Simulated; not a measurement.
# TeSe4Cu2Cd, a composed functional: a self-consistent calculation at fixed positions

Program: an electronic-structure code (development build), plane waves with its own PAW datasets. The cell is a known structure type with other elements put in, at an estimated volume. It was generated, and needn't be a real material.

## Input

Lengths are in Å, energies in eV and positions fractional. Keys for the starting density, mixing and convergence are left out.

```yaml
crystal:
  lattice:
    - [0.0, 5.901552, 0.0]
    - [5.901552, 0.0, 0.0]
    - [2.950776, 2.950776, -5.780206]
  atoms:
    - { symbol: Te, position: [0.5, 0.5, 0.0] }
    - { symbol: Se, position: [0.3973, 0.3973, 0.7236] }
    - { symbol: Se, position: [0.6027, 0.1209, 0.2764] }
    - { symbol: Se, position: [0.8791, 0.8791, 0.7236] }
    - { symbol: Se, position: [0.1209, 0.6027, 0.2764] }
    - { symbol: Cu, position: [0.75, 0.25, 0.5] }
    - { symbol: Cu, position: [0.25, 0.75, 0.5] }
    - { symbol: Cd, position: [0.0, 0.0, 0.0] }
kpoints:
  mp_grid: { grid: [4, 4, 3], shift: [0.5, 0.5, 0.5] }
magnetization:
  spin_polarized: false
scf:
  occupations: { method: fermi_dirac, width: 0.0376 }
  lower_state_search: "off"
hamiltonian:
  pseudopotentials: { kind: paw }
  xc: { exchange: r2scan, correlation: pbe }
basis:
  ecutwfc: 500
```

## Result

- Free energy: -50434.6882 eV per cell, -6304.3360 eV per atom (its zero depends on the PAW datasets)
- Energy extrapolated to zero smearing: -50434.6882 eV per cell
- Valence electrons: 138
- k-points at the start of the run: 16
- Spin: not polarised

Electrons near each atom are the smooth valence density's integral over a sphere (radii in Å: Te 1.40, Se 1.40, Cu 1.40, Cd 1.40). The spheres may overlap, only waves up to 11 Å⁻¹ are summed, and the values aren't ionic charges.

| Atom | Electrons |
|---|---|
| Te 1 | 14.06 |
| Se 2 | 15.19 |
| Se 3 | 15.19 |
| Se 4 | 15.19 |
| Se 5 | 15.19 |
| Cu 6 | 18.55 |
| Cu 7 | 18.55 |
| Cd 8 | 18.64 |

Long-wave Fourier components of the smooth valence density, as its integral over the cell times exp(-iG·r), in electrons:

| h k l | d, Å | Re | Im |
|---|---|---|---|
| 0 0 1 | 5.780 | -13.5 | 0.00 |
| 0 1 0 | 5.256 | 2.26 | 0.00 |
| 0 1 1 | 5.256 | 2.26 | 0.00 |
| 1 0 0 | 5.256 | 2.26 | 0.00 |
| 1 0 1 | 5.256 | 2.26 | 0.00 |
| 1 1 1 | 4.173 | -5.10 | 0.00 |
| 1 -1 0 | 4.173 | -5.10 | 0.00 |
| 1 1 0 | 3.383 | 55.2 | 46.1 |
| 1 1 2 | 3.383 | 55.2 | -46.1 |
| 1 -1 1 | 3.383 | 55.2 | 46.1 |
| 1 -1 -1 | 3.383 | 55.2 | -46.1 |
| 0 1 2 | 3.227 | 6.51 | 0.00 |
| 0 1 -1 | 3.227 | 6.51 | 0.00 |
| 1 0 2 | 3.227 | 6.51 | 0.00 |

This state isn't known to be the ground state.
